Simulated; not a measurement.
# KO4H2, B3LYP: a self-consistent calculation at fixed positions

Program: an electronic-structure code (development build), plane waves with its own PAW datasets. The system is an isolated atom, molecule or cluster in a periodic box.

## Input

Lengths are in Å, energies in eV and positions fractional. Keys for the starting density, mixing and convergence are left out.

```yaml
crystal:
  lattice:
    - [13.665495, 0.0, 0.0]
    - [0.0, 13.543725, 0.0]
    - [0.0, 0.0, 14.812438]
  atoms:
    - { symbol: K, position: [0.499201814, 0.460700393, 0.540621355] }
    - { symbol: O, position: [0.532399287, 0.629836, 0.648472613] }
    - { symbol: H, position: [0.606556484, 0.633936135, 0.66529019] }
    - { symbol: O, position: [0.444510792, 0.518707295, 0.368571705] }
    - { symbol: H, position: [0.484651765, 0.553882234, 0.33470981] }
    - { symbol: O, position: [0.362801954, 0.373388343, 0.606245244] }
    - { symbol: O, position: [0.637198046, 0.366063865, 0.543281503] }
kpoints:
  mp_grid: { grid: [1, 1, 1], shift: [0, 0, 0] }
magnetization:
  spin_polarized: true
scf:
  occupations: { method: fermi_dirac }
hamiltonian:
  pseudopotentials: { kind: paw }
  xc: b3lyp
basis:
  ecutwfc: 420
```

## Result

- Free energy: -3840.4747 eV per cell, -548.6392 eV per atom (its zero depends on the PAW datasets)
- Valence electrons: 35
- k-points at the start of the run: 1
- Spin: collinear
- Total spin moment of the cell: about 5.0 μB

Electrons near each atom are the smooth valence density's integral over a sphere (radii in Å: K 1.40, O 0.95, H 0.66). The spheres may overlap, only waves up to 11 Å⁻¹ are summed, and the values aren't ionic charges. The spin moments are the program's own, from other spheres that don't overlap.

| Atom | Electrons | Spin moment, μB |
|---|---|---|
| K 1 | 7.91 | 0.03 |
| O 2 | 5.48 | 0.33 |
| H 3 | 0.87 | -0.01 |
| O 4 | 5.66 | 0.21 |
| H 5 | 1.30 | 0.00 |
| O 6 | 5.15 | 1.56 |
| O 7 | 5.18 | 1.46 |

Long-wave Fourier components of the smooth valence density, as its integral over the cell times exp(-iG·r), in electrons:

| h k l | d, Å | Re | Im |
|---|---|---|---|
| 0 0 1 | 14.812 | -27.3 | 7.89 |
| 1 0 0 | 13.665 | -29.3 | -0.52 |
| 0 1 0 | 13.544 | -27.9 | -4.88 |
| 1 0 1 | 10.044 | 21.3 | -6.22 |
| 1 0 -1 | 10.044 | 24.1 | 5.59 |
| 0 1 1 | 9.995 | 22.9 | 1.74 |
| 0 1 -1 | 9.995 | 20.8 | 10.3 |
| 1 1 0 | 9.620 | 23.1 | 3.14 |
| 1 -1 0 | 9.620 | 24.6 | -0.77 |
| 1 1 1 | 8.068 | -17.2 | -2.98 |
| 1 1 -1 | 8.068 | -20.4 | -4.61 |
| 1 -1 1 | 8.068 | -17.2 | 8.37 |
| 1 -1 -1 | 8.068 | -19.5 | -2.26 |
| 0 0 2 | 7.406 | 10.2 | -12.1 |

This state isn't known to be the ground state.
